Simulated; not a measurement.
# I2Na2O4H8, revPBE: a self-consistent calculation at fixed positions

Program: an electronic-structure code (development build), plane waves with its own PAW datasets. The cell is a slab in vacuum. It was generated, and needn't be a real material.

## Input

Lengths are in Å, energies in eV and positions fractional. Keys for the starting density, mixing and convergence are left out.

```yaml
crystal:
  lattice:
    - [7.229347, 0.0, 0.0]
    - [3.299838, -6.490993, 0.0]
    - [0.0, 0.0, 21.48453669]
  atoms:
    - { symbol: I, position: [0.214065, 0.721345, 0.59867393] }
    - { symbol: I, position: [0.257712, 0.206542, 0.4716988] }
    - { symbol: Na, position: [0.943674, 0.472901, 0.57871313] }
    - { symbol: Na, position: [0.527521, 0.451473, 0.49264617] }
    - { symbol: O, position: [0.698795, 0.685481, 0.49987659] }
    - { symbol: O, position: [0.768638, 0.251987, 0.56707678] }
    - { symbol: O, position: [0.771336, 0.271275, 0.40322433] }
    - { symbol: O, position: [0.324772, 0.701565, 0.40927614] }
    - { symbol: H, position: [0.910582, 0.262172, 0.41625144] }
    - { symbol: H, position: [0.178376, 0.732328, 0.39563339] }
    - { symbol: H, position: [0.785528, 0.141627, 0.39769665] }
    - { symbol: H, position: [0.311161, 0.838625, 0.41606563] }
    - { symbol: H, position: [0.567619, 0.820009, 0.50850541] }
    - { symbol: H, position: [0.895422, 0.108744, 0.56278525] }
    - { symbol: H, position: [0.761381, 0.69304, 0.46248138] }
    - { symbol: H, position: [0.712358, 0.233174, 0.60436661] }
kpoints:
  mp_grid: { grid: [3, 3, 1], shift: [0.0, 0.5, 0.0] }
magnetization:
  spin_polarized: false
scf:
  occupations: { method: cold, width: 0.0677 }
  lower_state_search: "off"
hamiltonian:
  pseudopotentials: { kind: paw }
  xc: revpbe
efield:
  axis: 3
  dipole_correction: true
basis:
  ecutwfc: 420
```

## Result

- Free energy: -20424.4854 eV per cell, -1276.5303 eV per atom (its zero depends on the PAW datasets)
- Energy extrapolated to zero smearing: -20424.4854 eV per cell
- Valence electrons: 84
- k-points at the start of the run: 5
- Spin: not polarised

Electrons near each atom are the smooth valence density's integral over a sphere (radii in Å: I 1.40, Na 1.40, O 0.95, H 0.66). The spheres may overlap, only waves up to 11 Å⁻¹ are summed, and the values aren't ionic charges.

| Atom | Electrons |
|---|---|
| I 1 | 15.11 |
| I 2 | 15.13 |
| Na 3 | 8.18 |
| Na 4 | 8.25 |
| O 5 | 5.98 |
| O 6 | 5.98 |
| O 7 | 6.00 |
| O 8 | 5.93 |
| H 9 | 0.93 |
| H 10 | 0.93 |
| H 11 | 1.22 |
| H 12 | 1.05 |
| H 13 | 0.90 |
| H 14 | 0.89 |
| H 15 | 1.13 |
| H 16 | 1.14 |

Long-wave Fourier components of the smooth valence density, as its integral over the cell times exp(-iG·r), in electrons:

| h k l | d, Å | Re | Im |
|---|---|---|---|
| 0 0 1 | 21.485 | -75.2 | 5.02 |
| 0 0 2 | 10.742 | 52.3 | -7.47 |
| 0 0 3 | 7.162 | -24.0 | 6.16 |
| 0 1 0 | 6.491 | -17.8 | -3.94 |
| 1 0 0 | 6.444 | -0.23 | -12.0 |
| 0 1 1 | 6.214 | 8.18 | 1.22 |
| 0 1 -1 | 6.214 | 23.9 | 9.76 |
| 1 1 0 | 6.184 | 15.4 | -8.49 |
| 1 0 1 | 6.173 | 3.88 | 17.0 |
| 1 0 -1 | 6.173 | -0.59 | 3.08 |
| 1 1 1 | 5.943 | -14.4 | 11.1 |
| 1 1 -1 | 5.943 | -7.16 | 5.95 |
| 0 1 2 | 5.556 | 0.99 | -1.83 |
| 0 1 -2 | 5.556 | -23.9 | -16.4 |

This state isn't known to be the ground state.
